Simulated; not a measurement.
# Sb4Lu4Sn4O12K2, a composed functional: a self-consistent calculation at fixed positions

Program: an electronic-structure code (development build), plane waves with its own PAW datasets. The cell is a stack of two films. It was generated, and needn't be a real material.

## Input

Lengths are in Å, energies in eV and positions fractional. Keys for the starting density, mixing and convergence are left out.

```yaml
crystal:
  lattice:
    - [10.180382, -0.280067, -0.260639]
    - [-0.650796, -5.38402, 0.117115]
    - [-0.266558, -0.187204, 10.218027]
  atoms:
    - { symbol: Sb, position: [0.809014, 0.707263, 0.395735] }
    - { symbol: Sb, position: [0.116154, 0.873704, 0.401627] }
    - { symbol: Sb, position: [0.610949, 0.872264, 0.127605] }
    - { symbol: Sb, position: [0.311963, 0.708564, 0.131246] }
    - { symbol: Lu, position: [0.707911, 0.167653, 0.402231] }
    - { symbol: Lu, position: [0.203821, 0.414236, 0.402117] }
    - { symbol: Lu, position: [0.712836, 0.398396, 0.137067] }
    - { symbol: Lu, position: [0.210703, 0.170509, 0.135786] }
    - { symbol: Sn, position: [0.958713, 0.779821, 0.050299] }
    - { symbol: Sn, position: [0.960067, 0.298083, 0.210039] }
    - { symbol: Sn, position: [0.46048, 0.793493, 0.478502] }
    - { symbol: Sn, position: [0.454945, 0.286708, 0.315158] }
    - { symbol: O, position: [0.90347, 0.237407, 0.850157] }
    - { symbol: O, position: [0.898381, 0.679323, 0.849599] }
    - { symbol: O, position: [0.400208, 0.719706, 0.654518] }
    - { symbol: O, position: [0.399278, 0.192046, 0.644544] }
    - { symbol: O, position: [0.603115, 0.458985, 0.853798] }
    - { symbol: O, position: [0.192506, 0.462253, 0.853366] }
    - { symbol: O, position: [0.68936, 0.958069, 0.645496] }
    - { symbol: O, position: [0.10974, 0.952574, 0.64871] }
    - { symbol: K, position: [0.396546, 0.458098, 0.855969] }
    - { symbol: K, position: [0.89985, 0.947302, 0.641642] }
    - { symbol: O, position: [0.899969, 0.451263, 0.666929] }
    - { symbol: O, position: [0.396987, 0.965618, 0.830263] }
    - { symbol: O, position: [0.897669, 0.45317, 0.792574] }
    - { symbol: O, position: [0.396027, 0.968762, 0.709543] }
kpoints:
  mp_grid: { grid: [2, 4, 2], shift: [0.5, 0.5, 0.0] }
magnetization:
  spin_polarized: false
scf:
  occupations: { method: methfessel_paxton, width: 0.011 }
  lower_state_search: "off"
hamiltonian:
  pseudopotentials: { kind: paw }
  xc:
    exchange: { pbe: { weight: 1.0, kappa: 0.829, mu: 0.1541 } }
    correlation: pbe
basis:
  ecutwfc: 420
```

## Result

- Free energy: -117896.5265 eV per cell, -4534.4818 eV per atom (its zero depends on the PAW datasets)
- Energy extrapolated to zero smearing: -117896.5264 eV per cell
- Valence electrons: 306
- k-points at the start of the run: 8
- Spin: not polarised

Electrons near each atom are the smooth valence density's integral over a sphere (radii in Å: Sb 1.40, Lu 1.40, Sn 1.40, O 0.95, K 1.40). The spheres may overlap, only waves up to 11 Å⁻¹ are summed, and the values aren't ionic charges.

| Atom | Electrons |
|---|---|
| Sb 1 | 13.11 |
| Sb 2 | 13.10 |
| Sb 3 | 13.06 |
| Sb 4 | 13.11 |
| Lu 5 | 22.97 |
| Lu 6 | 22.94 |
| Lu 7 | 22.98 |
| Lu 8 | 22.94 |
| Sn 9 | 12.11 |
| Sn 10 | 12.41 |
| Sn 11 | 12.33 |
| Sn 12 | 12.34 |
| O 13 | 5.80 |
| O 14 | 5.70 |
| O 15 | 5.65 |
| O 16 | 5.67 |
| O 17 | 5.29 |
| O 18 | 5.29 |
| O 19 | 5.33 |
| O 20 | 5.31 |
| K 21 | 8.23 |
| K 22 | 8.23 |
| O 23 | 5.85 |
| O 24 | 5.96 |
| O 25 | 6.39 |
| O 26 | 6.30 |

Long-wave Fourier components of the smooth valence density, as its integral over the cell times exp(-iG·r), in electrons:

| h k l | d, Å | Re | Im |
|---|---|---|---|
| 0 0 1 | 10.202 | -13.7 | -59.6 |
| 1 0 0 | 10.132 | 0.39 | -0.81 |
| 1 0 -1 | 7.366 | 5.36 | 2.01 |
| 1 0 1 | 7.025 | 6.76 | -0.09 |
| 0 1 0 | 5.397 | -5.87 | -20.6 |
| 0 0 2 | 5.101 | -15.0 | -3.82 |
| 2 0 0 | 5.066 | -38.5 | 8.26 |
| 1 -1 0 | 4.954 | -7.90 | -1.53 |
| 0 1 1 | 4.848 | -48.6 | 3.96 |
| 0 1 -1 | 4.697 | 8.98 | -9.57 |
| 1 0 -2 | 4.646 | -0.26 | -1.30 |
| 2 0 -1 | 4.625 | 52.8 | -40.0 |
| 1 1 0 | 4.593 | -4.84 | -2.18 |
| 1 -1 -1 | 4.563 | 11.1 | -16.1 |

This state isn't known to be the ground state.
